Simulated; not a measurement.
# CaTl2Bi2, r2SCAN: a self-consistent calculation at fixed positions

Program: an electronic-structure code (development build), plane waves with its own PAW datasets. The cell is a known structure type with other elements put in, at an estimated volume. It was generated, and needn't be a real material.

## Input

Lengths are in Å, energies in eV and positions fractional. Keys for the starting density, mixing and convergence are left out.

```yaml
crystal:
  lattice:
    - [5.129783, 0.0, 0.0]
    - [-2.564892, 4.442525, 0.0]
    - [0.0, 0.0, 8.309128]
  atoms:
    - { symbol: Ca, position: [0.0, 0.0, 0.0] }
    - { symbol: Tl, position: [0.3333, 0.6667, 0.6301] }
    - { symbol: Tl, position: [0.6667, 0.3333, 0.3699] }
    - { symbol: Bi, position: [0.3333, 0.6667, 0.2413] }
    - { symbol: Bi, position: [0.6667, 0.3333, 0.7587] }
kpoints:
  mp_grid: { grid: [4, 4, 2], shift: [0.0, 0.0, 0.0] }
magnetization:
  spin_polarized: false
scf:
  occupations: { method: methfessel_paxton, width: 0.1776 }
  lower_state_search: "off"
hamiltonian:
  pseudopotentials: { kind: paw }
  xc: r2scan
basis:
  ecutwfc: 500
```

## Result

- Free energy: -49562.1708 eV per cell, -9912.4342 eV per atom (its zero depends on the PAW datasets)
- Energy extrapolated to zero smearing: -49562.1716 eV per cell
- Valence electrons: 66
- k-points at the start of the run: 14
- Spin: not polarised

Electrons near each atom are the smooth valence density's integral over a sphere (radii in Å: Ca 1.40, Tl 1.40, Bi 1.40). The spheres may overlap, only waves up to 11 Å⁻¹ are summed, and the values aren't ionic charges.

| Atom | Electrons |
|---|---|
| Ca 1 | 8.24 |
| Tl 2 | 11.25 |
| Tl 3 | 11.25 |
| Bi 4 | 12.87 |
| Bi 5 | 12.87 |

Long-wave Fourier components of the smooth valence density, as its integral over the cell times exp(-iG·r), in electrons:

| h k l | d, Å | Re | Im |
|---|---|---|---|
| 0 0 1 | 8.309 | -5.77 | 0.00 |
| 0 1 0 | 4.442 | -13.3 | 0.00 |
| 1 0 0 | 4.442 | -13.3 | 0.00 |
| 1 -1 0 | 4.442 | -13.3 | 0.00 |
| 0 0 2 | 4.155 | -15.2 | 0.00 |
| 0 1 1 | 3.918 | 18.4 | 0.00 |
| 0 1 -1 | 3.918 | 5.67 | 0.00 |
| 1 0 1 | 3.918 | 5.67 | 0.00 |
| 1 0 -1 | 3.918 | 18.4 | 0.00 |
| 1 -1 1 | 3.918 | 18.4 | 0.00 |
| 1 -1 -1 | 3.918 | 5.68 | 0.00 |
| 0 1 2 | 3.034 | 27.6 | 0.00 |
| 0 1 -2 | 3.034 | 0.32 | 0.00 |
| 1 0 2 | 3.034 | 0.32 | 0.00 |

This state isn't known to be the ground state.
